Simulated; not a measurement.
# V2N2, PBE +U: a self-consistent calculation at fixed positions

Program: an electronic-structure code (development build), plane waves with its own PAW datasets. The cell is a known structure type with other elements put in, at an estimated volume. It was generated, and needn't be a real material.

## Input

Lengths are in Å, energies in eV and positions fractional. Keys for the starting density, mixing and convergence are left out.

```yaml
crystal:
  lattice:
    - [2.07312665, 2.07312665, 0.0]
    - [-2.07312665, 2.07312665, 0.0]
    - [0.0, 0.0, 4.1462533]
  atoms:
    - { symbol: V, position: [0.0, 0.0, 0.0], spin: 2.0 }
    - { symbol: V, position: [0.5, 0.5, 0.5], spin: -2.0 }
    - { symbol: "N", position: [0.0, 0.0, 0.5] }
    - { symbol: "N", position: [0.5, 0.5, 0.0] }
kpoints:
  mp_grid: { grid: [6, 6, 4], shift: [0.5, 0.5, 0.5] }
magnetization:
  spin_polarized: true
scf:
  occupations: { method: fermi_dirac }
hamiltonian:
  pseudopotentials: { kind: paw }
  xc: pbe
  hubbard:
    sites: [{ species: V, l: d, u_eff: 4.09 }]
    projectors: all-electron-ortho-atomic
basis:
  ecutwfc: 420
```

## Result

- Free energy: -6589.5240 eV per cell, -1647.3810 eV per atom (its zero depends on the PAW datasets)
- Energy extrapolated to zero smearing: -6589.5133 eV per cell
- Valence electrons: 36
- k-points at the start of the run: 72 (the crystal's symmetry wasn't imposed)
- Spin: collinear
- Total spin moment of the cell: about 0.0 μB

Electrons near each atom are the smooth valence density's integral over a sphere (radii in Å: V 1.40, N 1.02). The spheres may overlap, only waves up to 11 Å⁻¹ are summed, and the values aren't ionic charges. The spin moments are the program's own, from other spheres that don't overlap.

| Atom | Electrons | Spin moment, μB |
|---|---|---|
| V 1 | 12.94 | 1.43 |
| V 2 | 12.94 | -1.43 |
| N 3 | 5.14 | 0.01 |
| N 4 | 5.14 | -0.01 |

Long-wave Fourier components of the smooth valence density, as its integral over the cell times exp(-iG·r), in electrons:

| h k l | d, Å | Re | Im |
|---|---|---|---|
| 0 1 1 | 2.394 | 8.28 | 0.00 |
| 0 1 -1 | 2.394 | 8.28 | 0.00 |
| 1 0 1 | 2.394 | 8.25 | 0.00 |
| 1 0 -1 | 2.394 | 8.25 | 0.00 |
| 0 0 2 | 2.073 | 16.3 | 0.00 |
| 1 1 0 | 2.073 | 16.5 | 0.00 |
| 1 -1 0 | 2.073 | 16.5 | 0.00 |
| 1 1 1 | 1.854 | 0.15 | 0.00 |
| 1 1 -1 | 1.854 | -0.15 | 0.00 |
| 1 -1 1 | 1.854 | -0.15 | 0.00 |
| 1 -1 -1 | 1.854 | 0.15 | 0.00 |
| 0 1 2 | 1.693 | 0.14 | 0.00 |
| 0 1 -2 | 1.693 | -0.14 | 0.00 |
| 0 2 0 | 1.466 | 9.24 | 0.00 |

This state isn't known to be the ground state.
